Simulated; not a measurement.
# Ba2Co2S4, r2SCAN: a self-consistent calculation at fixed positions

Program: an electronic-structure code (development build), plane waves with its own PAW datasets. The cell matches entry 2010018 of the Crystallography Open Database, at 1.048 times its volume per atom.

## Input

Lengths are in Å, energies in eV and positions fractional. Keys for the starting density, mixing and convergence are left out.

```yaml
crystal:
  lattice:
    - [4.64535235, 0.0, 0.0]
    - [0.0, 9.07839797, 0.0]
    - [-0.03484268, 0.0, 4.64217282]
  atoms:
    - { symbol: Ba, position: [0.75, 0.1976, 0.75] }
    - { symbol: Ba, position: [0.25, 0.8024, 0.25] }
    - { symbol: Co, position: [0.75, 0.5938, 0.75], spin: 3.0 }
    - { symbol: Co, position: [0.25, 0.4062, 0.25], spin: 3.0 }
    - { symbol: S, position: [0.75, 0.849, 0.75] }
    - { symbol: S, position: [0.25, 0.151, 0.25] }
    - { symbol: S, position: [0.75, 0.5, 0.25] }
    - { symbol: S, position: [0.25, 0.5, 0.75] }
kpoints:
  mp_grid: { grid: [4, 2, 4], shift: [0.5, 0.0, 0.5] }
magnetization:
  spin_polarized: true
scf:
  occupations: { method: fermi_dirac }
hamiltonian:
  pseudopotentials: { kind: paw }
  xc: r2scan
basis:
  ecutwfc: 500
```

## Result

- Free energy: -25826.3023 eV per cell, -3228.2878 eV per atom (its zero depends on the PAW datasets)
- Energy extrapolated to zero smearing: -25826.2659 eV per cell
- Valence electrons: 78
- k-points at the start of the run: 16 (the crystal's symmetry wasn't imposed)
- Spin: collinear
- Total spin moment of the cell: about 5.6 μB

Electrons near each atom are the smooth valence density's integral over a sphere (radii in Å: Ba 1.40, Co 1.39, S 1.32). The spheres may overlap, only waves up to 11 Å⁻¹ are summed, and the values aren't ionic charges. The spin moments are the program's own, from other spheres that don't overlap.

| Atom | Electrons | Spin moment, μB |
|---|---|---|
| Ba 1 | 7.31 | 0.01 |
| Ba 2 | 7.31 | 0.01 |
| Co 3 | 16.33 | 2.33 |
| Co 4 | 16.33 | 2.34 |
| S 5 | 5.36 | 0.08 |
| S 6 | 5.36 | 0.08 |
| S 7 | 5.42 | 0.14 |
| S 8 | 5.42 | 0.14 |

Long-wave Fourier components of the smooth valence density, as the integral over the cell of the density times exp(-iG·r), in electrons:

| h k l | d, Å | Re | Im |
|---|---|---|---|
| 0 1 0 | 9.078 | -26.1 | 0.00 |
| 0 2 0 | 4.539 | 7.59 | 0.00 |
| 1 1 0 | 4.135 | -12.3 | 0.00 |
| 1 -1 0 | 4.135 | 12.3 | 0.00 |
| 0 1 1 | 4.133 | -12.3 | 0.00 |
| 0 1 -1 | 4.133 | 12.3 | 0.00 |
| 1 0 -1 | 3.296 | 34.1 | 0.00 |
| 1 0 1 | 3.271 | -33.9 | 0.00 |
| 1 2 0 | 3.247 | 22.9 | 0.00 |
| 1 -2 0 | 3.247 | -22.9 | 0.00 |
| 0 2 1 | 3.245 | 22.9 | 0.00 |
| 0 2 -1 | 3.245 | -22.9 | 0.00 |
| 1 1 -1 | 3.098 | -9.79 | 0.03 |
| 1 -1 -1 | 3.098 | -9.79 | -0.03 |

This state isn't known to be the ground state.
